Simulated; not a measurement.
# B3N6LiSr4, r2SCAN: a self-consistent calculation at fixed positions

Program: an electronic-structure code (development build), plane waves with its own PAW datasets. The cell is strained, with displaced atoms. It was generated, and needn't be a real material.

## Input

Lengths are in Å, energies in eV and positions fractional. Keys for the starting density, mixing and convergence are left out.

```yaml
crystal:
  lattice:
    - [-3.743048, 3.744947, 3.74618]
    - [3.736157, -3.741035, 3.735378]
    - [3.736014, 3.734001, -3.742268]
  atoms:
    - { symbol: B, position: [0.008725, 0.503375, 0.499886] }
    - { symbol: B, position: [0.501698, 0.005886, 0.500002] }
    - { symbol: B, position: [0.500635, 0.493948, 0.002963] }
    - { symbol: "N", position: [0.991187, 0.315006, 0.312111] }
    - { symbol: "N", position: [0.315642, 0.999829, 0.317884] }
    - { symbol: "N", position: [0.006417, 0.67901, 0.684243] }
    - { symbol: "N", position: [0.691083, 0.001608, 0.686086] }
    - { symbol: "N", position: [0.308635, 0.315084, 0.998272] }
    - { symbol: "N", position: [0.678613, 0.686568, 0.006603] }
    - { symbol: Li, position: [0.011836, 0.011449, 0.005775] }
    - { symbol: Sr, position: [0.497018, 0.499005, 0.501619] }
    - { symbol: Sr, position: [0.497806, 0.995121, 0.999068] }
    - { symbol: Sr, position: [0.012328, 0.00834, 0.506175] }
    - { symbol: Sr, position: [0.001682, 0.500405, 0.000145] }
kpoints:
  mp_grid: { grid: [4, 4, 4], shift: [0.5, 0.5, 0.5] }
magnetization:
  spin_polarized: false
scf:
  occupations: { method: gaussian, width: 0.0138 }
  lower_state_search: "off"
hamiltonian:
  pseudopotentials: { kind: paw }
  xc: r2scan
basis:
  ecutwfc: 500
```

## Result

- Free energy: -17221.7833 eV per cell, -1230.1274 eV per atom (its zero depends on the PAW datasets)
- Energy extrapolated to zero smearing: -17221.7833 eV per cell
- Valence electrons: 82
- k-points at the start of the run: 32
- Spin: not polarised

Electrons near each atom are the smooth valence density's integral over a sphere (radii in Å: B 1.15, N 1.02, Li 1.40, Sr 1.40). The spheres may overlap, only waves up to 11 Å⁻¹ are summed, and the values aren't ionic charges.

| Atom | Electrons |
|---|---|
| B 1 | 4.38 |
| B 2 | 4.11 |
| B 3 | 4.20 |
| N 4 | 5.11 |
| N 5 | 5.10 |
| N 6 | 5.09 |
| N 7 | 5.01 |
| N 8 | 5.08 |
| N 9 | 5.06 |
| Li 10 | 2.75 |
| Sr 11 | 8.06 |
| Sr 12 | 8.08 |
| Sr 13 | 8.08 |
| Sr 14 | 8.08 |

Long-wave Fourier components of the smooth valence density, as the integral over the cell of the density times exp(-iG·r), in electrons:

| h k l | d, Å | Re | Im |
|---|---|---|---|
| 1 0 0 | 5.292 | 2.32 | -1.15 |
| 1 0 -1 | 5.292 | 1.59 | 0.05 |
| 1 -1 0 | 5.291 | 1.69 | 0.55 |
| 0 1 -1 | 5.287 | 1.90 | 0.23 |
| 0 1 0 | 5.282 | 2.04 | -0.57 |
| 0 0 1 | 5.281 | 2.20 | 0.14 |
| 1 1 -1 | 3.741 | -5.26 | -0.45 |
| 1 -1 1 | 3.740 | -5.44 | 0.69 |
| 1 -1 -1 | 3.736 | -5.07 | 0.57 |
| 2 0 -1 | 3.057 | -10.3 | -0.09 |
| 2 -1 0 | 3.057 | -11.2 | -0.57 |
| 2 -1 -1 | 3.056 | -9.56 | 0.17 |
| 1 1 -2 | 3.053 | -10.3 | -0.33 |
| 1 -2 1 | 3.053 | -10.9 | 0.58 |

This state isn't known to be the ground state.
